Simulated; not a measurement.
# Y4Bi4Pt4, a composed functional: a self-consistent calculation at fixed positions

Program: an electronic-structure code (development build), plane waves with its own PAW datasets. The cell is a known structure type with other elements put in, at an estimated volume. It was generated, and needn't be a real material.

## Input

Lengths are in Å, energies in eV and positions fractional. Keys for the starting density, mixing and convergence are left out.

```yaml
crystal:
  lattice:
    - [7.611329, 0.0, 0.0]
    - [0.0, 4.741038, 0.0]
    - [0.0, 0.0, 8.219322]
  atoms:
    - { symbol: "Y", position: [0.005, 0.25, 0.703] }
    - { symbol: "Y", position: [0.495, 0.75, 0.203] }
    - { symbol: "Y", position: [0.505, 0.25, 0.797] }
    - { symbol: "Y", position: [0.995, 0.75, 0.297] }
    - { symbol: Bi, position: [0.327, 0.25, 0.422] }
    - { symbol: Bi, position: [0.173, 0.75, 0.922] }
    - { symbol: Bi, position: [0.827, 0.25, 0.078] }
    - { symbol: Bi, position: [0.673, 0.75, 0.578] }
    - { symbol: Pt, position: [0.182, 0.25, 0.084] }
    - { symbol: Pt, position: [0.318, 0.75, 0.584] }
    - { symbol: Pt, position: [0.682, 0.25, 0.416] }
    - { symbol: Pt, position: [0.818, 0.75, 0.916] }
kpoints:
  mp_grid: { grid: [3, 4, 3], shift: [0.0, 0.0, 0.0] }
magnetization:
  spin_polarized: false
scf:
  occupations: { method: fermi_dirac }
  lower_state_search: "off"
hamiltonian:
  pseudopotentials: { kind: paw }
  xc: { exchange: r2scan, correlation: pbe }
basis:
  ecutwfc: 500
```

## Result

- Free energy: -115222.6602 eV per cell, -9601.8883 eV per atom (its zero depends on the PAW datasets)
- Energy extrapolated to zero smearing: -115222.5683 eV per cell
- Valence electrons: 176
- k-points at the start of the run: 12
- Spin: not polarised

Electrons near each atom are the smooth valence density's integral over a sphere (radii in Å: Y 1.40, Bi 1.40, Pt 1.40). The spheres may overlap, only waves up to 11 Å⁻¹ are summed, and the values aren't ionic charges.

| Atom | Electrons |
|---|---|
| Y 1 | 8.71 |
| Y 2 | 8.71 |
| Y 3 | 8.71 |
| Y 4 | 8.71 |
| Bi 5 | 13.04 |
| Bi 6 | 13.04 |
| Bi 7 | 13.04 |
| Bi 8 | 13.04 |
| Pt 9 | 17.07 |
| Pt 10 | 17.07 |
| Pt 11 | 17.07 |
| Pt 12 | 17.07 |

Long-wave Fourier components of the smooth valence density, as the integral over the cell of the density times exp(-iG·r), in electrons:

| h k l | d, Å | Re | Im |
|---|---|---|---|
| 1 0 1 | 5.585 | 32.4 | 0.00 |
| 1 0 -1 | 5.585 | 32.4 | 0.00 |
| 0 0 2 | 4.110 | 26.9 | 0.00 |
| 0 1 1 | 4.107 | -20.6 | 0.00 |
| 0 1 -1 | 4.107 | 20.6 | 0.00 |
| 2 0 0 | 3.806 | -30.7 | 0.00 |
| 1 0 2 | 3.616 | -12.9 | 0.00 |
| 1 0 -2 | 3.616 | 12.9 | 0.00 |
| 1 1 1 | 3.614 | -10.2 | 0.00 |
| 1 1 -1 | 3.614 | -10.2 | 0.00 |
| 1 -1 1 | 3.614 | 10.2 | 0.00 |
| 1 -1 -1 | 3.614 | 10.2 | 0.00 |
| 2 0 1 | 3.453 | -3.15 | 0.00 |
| 2 0 -1 | 3.453 | 3.15 | 0.00 |

This state isn't known to be the ground state.
